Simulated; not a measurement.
# NH3, r2SCAN: a self-consistent calculation at fixed positions

Program: an electronic-structure code (development build), plane waves with its own PAW datasets. The system is an isolated atom, molecule or cluster in a periodic box.

## Input

Lengths are in Å, energies in eV and positions fractional. Keys for the starting density, mixing and convergence are left out.

```yaml
crystal:
  lattice:
    - [8.727602, 0.0, 0.0]
    - [0.0, 8.812229, 0.0]
    - [0.0, 0.0, 9.390164]
  atoms:
    - { symbol: "N", position: [0.486372484, 0.47403496, 0.505516018] }
    - { symbol: H, position: [0.555859241, 0.439875492, 0.412802552] }
    - { symbol: H, position: [0.444140759, 0.560124508, 0.477529035] }
    - { symbol: H, position: [0.538104194, 0.465069257, 0.587197448] }
kpoints:
  mp_grid: { grid: [1, 1, 1], shift: [0.0, 0.0, 0.0] }
magnetization:
  spin_polarized: false
scf:
  occupations: { method: fermi_dirac }
  lower_state_search: "off"
hamiltonian:
  pseudopotentials: { kind: paw }
  xc: r2scan
basis:
  ecutwfc: 500
```

## Result

- Free energy: -432.5516 eV per cell, -108.1379 eV per atom (its zero depends on the PAW datasets)
- Energy extrapolated to zero smearing: -432.5516 eV per cell
- Valence electrons: 8
- k-points at the start of the run: 1
- Spin: not polarised

Electrons near each atom are the smooth valence density's integral over a sphere (radii in Å: N 1.02, H 0.66). The spheres may overlap, only waves up to 11 Å⁻¹ are summed, and the values aren't ionic charges.

| Atom | Electrons |
|---|---|
| N 1 | 5.65 |
| H 2 | 0.82 |
| H 3 | 1.26 |
| H 4 | 1.22 |

Long-wave Fourier components of the smooth valence density, as its integral over the cell times exp(-iG·r), in electrons:

| h k l | d, Å | Re | Im |
|---|---|---|---|
| 0 0 1 | 9.390 | -7.44 | 0.06 |
| 0 1 0 | 8.812 | -7.38 | -1.07 |
| 1 0 0 | 8.728 | -7.43 | -0.31 |
| 0 1 1 | 6.426 | 6.87 | 0.88 |
| 0 1 -1 | 6.426 | 6.87 | 1.05 |
| 1 0 1 | 6.393 | 6.95 | 0.26 |
| 1 0 -1 | 6.393 | 6.88 | 0.42 |
| 1 1 0 | 6.201 | 6.92 | 1.27 |
| 1 -1 0 | 6.201 | 6.80 | -0.72 |
| 1 1 1 | 5.175 | -6.47 | -1.15 |
| 1 1 -1 | 5.175 | -6.41 | -1.26 |
| 1 -1 1 | 5.175 | -6.37 | 0.72 |
| 1 -1 -1 | 5.175 | -6.33 | 0.46 |
| 0 0 2 | 4.695 | 6.01 | -0.12 |

This state isn't known to be the ground state.
